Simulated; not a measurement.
# Te4In4Br4, PBE: a self-consistent calculation at fixed positions

Program: an electronic-structure code (development build), plane waves with its own PAW datasets. The cell matches entry 1524712 of the Crystallography Open Database, at 0.995 times its volume per atom.

## Input

Lengths are in Å, energies in eV and positions fractional. Keys for the starting density, mixing and convergence are left out.

```yaml
crystal:
  lattice:
    - [7.337854, 0.0, 0.0]
    - [0.0, 7.564479, 0.0]
    - [3.477674, 0.0, 7.380703]
  atoms:
    - { symbol: Te, position: [0.7758, 0.1308, 0.4414] }
    - { symbol: Te, position: [0.7242, 0.6308, 0.0586] }
    - { symbol: Te, position: [0.2242, 0.8692, 0.5586] }
    - { symbol: Te, position: [0.2758, 0.3692, 0.9414] }
    - { symbol: In, position: [0.8575, 0.3006, 0.1181] }
    - { symbol: In, position: [0.6425, 0.8006, 0.3819] }
    - { symbol: In, position: [0.1425, 0.6994, 0.8819] }
    - { symbol: In, position: [0.3575, 0.1994, 0.6181] }
    - { symbol: Br, position: [0.767, 0.1026, 0.9163] }
    - { symbol: Br, position: [0.733, 0.6026, 0.5837] }
    - { symbol: Br, position: [0.233, 0.8974, 0.0837] }
    - { symbol: Br, position: [0.267, 0.3974, 0.4163] }
kpoints:
  mp_grid: { grid: [3, 3, 3], shift: [0.0, 0.5, 0.0] }
magnetization:
  spin_polarized: false
scf:
  occupations: { method: fermi_dirac }
  lower_state_search: "off"
hamiltonian:
  pseudopotentials: { kind: paw }
  xc: pbe
basis:
  ecutwfc: 420
```

## Result

- Free energy: -61450.5362 eV per cell, -5120.8780 eV per atom (its zero depends on the PAW datasets)
- Energy extrapolated to zero smearing: -61450.5362 eV per cell
- Valence electrons: 144
- k-points at the start of the run: 10
- Spin: not polarised

Electrons near each atom are the smooth valence density's integral over a sphere (radii in Å: Te 1.40, In 1.40, Br 1.40). The spheres may overlap, only waves up to 11 Å⁻¹ are summed, and the values aren't ionic charges.

| Atom | Electrons |
|---|---|
| Te 1 | 14.13 |
| Te 2 | 14.13 |
| Te 3 | 14.13 |
| Te 4 | 14.13 |
| In 5 | 11.49 |
| In 6 | 11.49 |
| In 7 | 11.49 |
| In 8 | 11.49 |
| Br 9 | 6.08 |
| Br 10 | 6.08 |
| Br 11 | 6.08 |
| Br 12 | 6.08 |

Long-wave Fourier components of the smooth valence density, as the integral over the cell of the density times exp(-iG·r), in electrons:

| h k l | d, Å | Re | Im |
|---|---|---|---|
| 1 0 1 | 6.502 | 46.2 | 0.00 |
| 0 1 1 | 5.283 | -28.3 | 0.00 |
| 0 1 -1 | 5.283 | -28.3 | 0.00 |
| 1 1 0 | 4.989 | -0.63 | 0.00 |
| 1 -1 0 | 4.989 | -0.63 | 0.00 |
| 1 1 1 | 4.931 | -19.5 | 0.00 |
| 1 -1 1 | 4.931 | 19.5 | 0.00 |
| 1 0 -1 | 4.136 | -15.9 | 0.00 |
| 0 2 0 | 3.782 | -27.5 | 0.00 |
| 0 0 2 | 3.690 | 43.5 | 0.00 |
| 1 1 -1 | 3.629 | 12.8 | 0.00 |
| 1 -1 -1 | 3.629 | -12.8 | 0.00 |
| 1 1 2 | 3.562 | -34.7 | 0.00 |
| 1 -1 2 | 3.562 | -34.7 | 0.00 |

This state isn't known to be the ground state.
